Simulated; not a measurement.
# TiSb, LDA +U: a self-consistent calculation at fixed positions

Program: an electronic-structure code (development build), plane waves with its own PAW datasets. The cell is a known structure type with other elements put in, at an estimated volume. It was generated, and needn't be a real material.

## Input

Lengths are in Å, energies in eV and positions fractional. Keys for the starting density, mixing and convergence are left out.

```yaml
crystal:
  lattice:
    - [0.0, 2.85533469, 2.85533469]
    - [2.85533469, 0.0, 2.85533469]
    - [2.85533469, 2.85533469, 0.0]
  atoms:
    - { symbol: Ti, position: [0.0, 0.0, 0.0], spin: 1.0 }
    - { symbol: Sb, position: [0.5, 0.5, 0.5] }
kpoints:
  mp_grid: { grid: [6, 6, 6], shift: [0.0, 0.0, 0.0] }
magnetization:
  spin_polarized: true
scf:
  occupations: { method: fermi_dirac }
hamiltonian:
  pseudopotentials: { kind: paw }
  xc: lda
  hubbard:
    projectors: all-electron-ortho-atomic
    sites: [{ species: Ti, l: d, u_eff: 4.7 }]
basis:
  ecutwfc: 420
```

## Result

- Free energy: -8782.9896 eV per cell, -4391.4948 eV per atom (its zero depends on the PAW datasets)
- Energy extrapolated to zero smearing: -8782.9821 eV per cell
- Valence electrons: 27
- k-points at the start of the run: 112 (the crystal's symmetry wasn't imposed)
- Spin: collinear
- Total spin moment of the cell: about 1.1 μB

Electrons near each atom are the smooth valence density's integral over a sphere (radii in Å: Ti 1.40, Sb 1.40). The spheres may overlap, only waves up to 11 Å⁻¹ are summed, and the values aren't ionic charges. The spin moments are the program's own, from other spheres that don't overlap.

| Atom | Electrons | Spin moment, μB |
|---|---|---|
| Ti 1 | 10.66 | 1.12 |
| Sb 2 | 13.41 | -0.11 |

Eigenvalues of the Hubbard occupation matrices (spin up; spin down):

- Ti 1 3d: 0.08 0.08 0.31 0.54 0.98; 0.04 0.06 0.06 0.23 0.26

Long-wave Fourier components of the smooth valence density, as the integral over the cell of the density times exp(-iG·r), in electrons:

| h k l | d, Å | Re | Im |
|---|---|---|---|
| 0 0 1 | 3.297 | -1.89 | 0.00 |
| 0 1 0 | 3.297 | -1.89 | 0.00 |
| 1 0 0 | 3.297 | -1.89 | 0.00 |
| 1 1 1 | 3.297 | -1.89 | 0.00 |
| 0 1 1 | 2.855 | 15.6 | 0.00 |
| 1 0 1 | 2.855 | 15.4 | 0.00 |
| 1 1 0 | 2.855 | 15.4 | 0.00 |
| 0 1 -1 | 2.019 | 10.8 | 0.00 |
| 1 0 -1 | 2.019 | 10.8 | 0.00 |
| 1 1 2 | 2.019 | 10.8 | 0.00 |
| 1 2 1 | 2.019 | 10.8 | 0.00 |
| 1 -1 0 | 2.019 | 10.8 | 0.00 |
| 2 1 1 | 2.019 | 10.8 | 0.00 |
| 1 1 -1 | 1.722 | -0.88 | 0.00 |

This state isn't known to be the ground state.
